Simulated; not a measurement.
# As2Se4Be2, r2SCAN: a self-consistent calculation at fixed positions

Program: an electronic-structure code (development build), plane waves with its own PAW datasets. The cell is a known structure type with other elements put in, at an estimated volume, with no exact symmetry. It was generated, and needn't be a real material.

## Input

Lengths are in Å, energies in eV and positions fractional. Keys for the starting density, mixing and convergence are left out.

```yaml
crystal:
  lattice:
    - [-0.0030712, 5.32610978, -0.02033306]
    - [5.86257969, -2.66645889, 0.01397179]
    - [2.07684119, 0.0175307, -4.90393674]
  atoms:
    - { symbol: As, position: [0.561314, 0.563724, 0.667477] }
    - { symbol: As, position: [0.008377, 0.564564, 0.169014] }
    - { symbol: Se, position: [0.532211, 0.489841, 0.268983] }
    - { symbol: Se, position: [0.965705, 0.496011, 0.756114] }
    - { symbol: Se, position: [0.752725, 0.978252, 0.505474] }
    - { symbol: Se, position: [0.227915, 0.980035, 0.008028] }
    - { symbol: Be, position: [0.744794, 0.004302, 0.002291] }
    - { symbol: Be, position: [0.265319, 0.004405, 0.494089] }
kpoints:
  mp_grid: { grid: [4, 4, 4], shift: [0.5, 0.0, 0.5] }
magnetization:
  spin_polarized: false
scf:
  occupations: { method: fermi_dirac }
  lower_state_search: "off"
hamiltonian:
  pseudopotentials: { kind: paw }
  xc: r2scan
basis:
  ecutwfc: 500
```

## Result

- Free energy: -31826.2198 eV per cell, -3978.2775 eV per atom (its zero depends on the PAW datasets)
- Energy extrapolated to zero smearing: -31826.1544 eV per cell
- Valence electrons: 98
- k-points at the start of the run: 32
- Spin: not polarised

Electrons near each atom are the smooth valence density's integral over a sphere (radii in Å: As 1.40, Se 1.40, Be 1.31). The spheres may overlap, only waves up to 11 Å⁻¹ are summed, and the values aren't ionic charges.

| Atom | Electrons |
|---|---|
| As 1 | 14.33 |
| As 2 | 14.29 |
| Se 3 | 15.20 |
| Se 4 | 15.17 |
| Se 5 | 15.18 |
| Se 6 | 15.17 |
| Be 7 | 1.30 |
| Be 8 | 1.31 |

Long-wave Fourier components of the smooth valence density, as its integral over the cell times exp(-iG·r), in electrons:

| h k l | d, Å | Re | Im |
|---|---|---|---|
| 0 1 0 | 5.399 | -21.5 | 12.5 |
| 0 0 1 | 4.905 | -1.21 | -0.25 |
| 1 -1 0 | 4.784 | 2.64 | -10.3 |
| 1 0 0 | 4.769 | 2.84 | 9.69 |
| 0 1 1 | 4.639 | 0.78 | -0.41 |
| 1 0 1 | 3.773 | 8.67 | -20.7 |
| 1 -1 -1 | 3.749 | -8.82 | -20.0 |
| 1 -1 1 | 3.172 | -18.1 | -27.2 |
| 1 0 -1 | 3.149 | 17.7 | -28.1 |
| 0 1 -1 | 3.082 | 1.32 | 0.21 |
| 1 1 1 | 3.019 | 4.87 | -22.2 |
| 1 -2 -1 | 3.014 | -4.99 | -22.2 |
| 1 -2 0 | 2.988 | 0.41 | 7.72 |
| 1 1 0 | 2.976 | -0.19 | -6.37 |

This state isn't known to be the ground state.
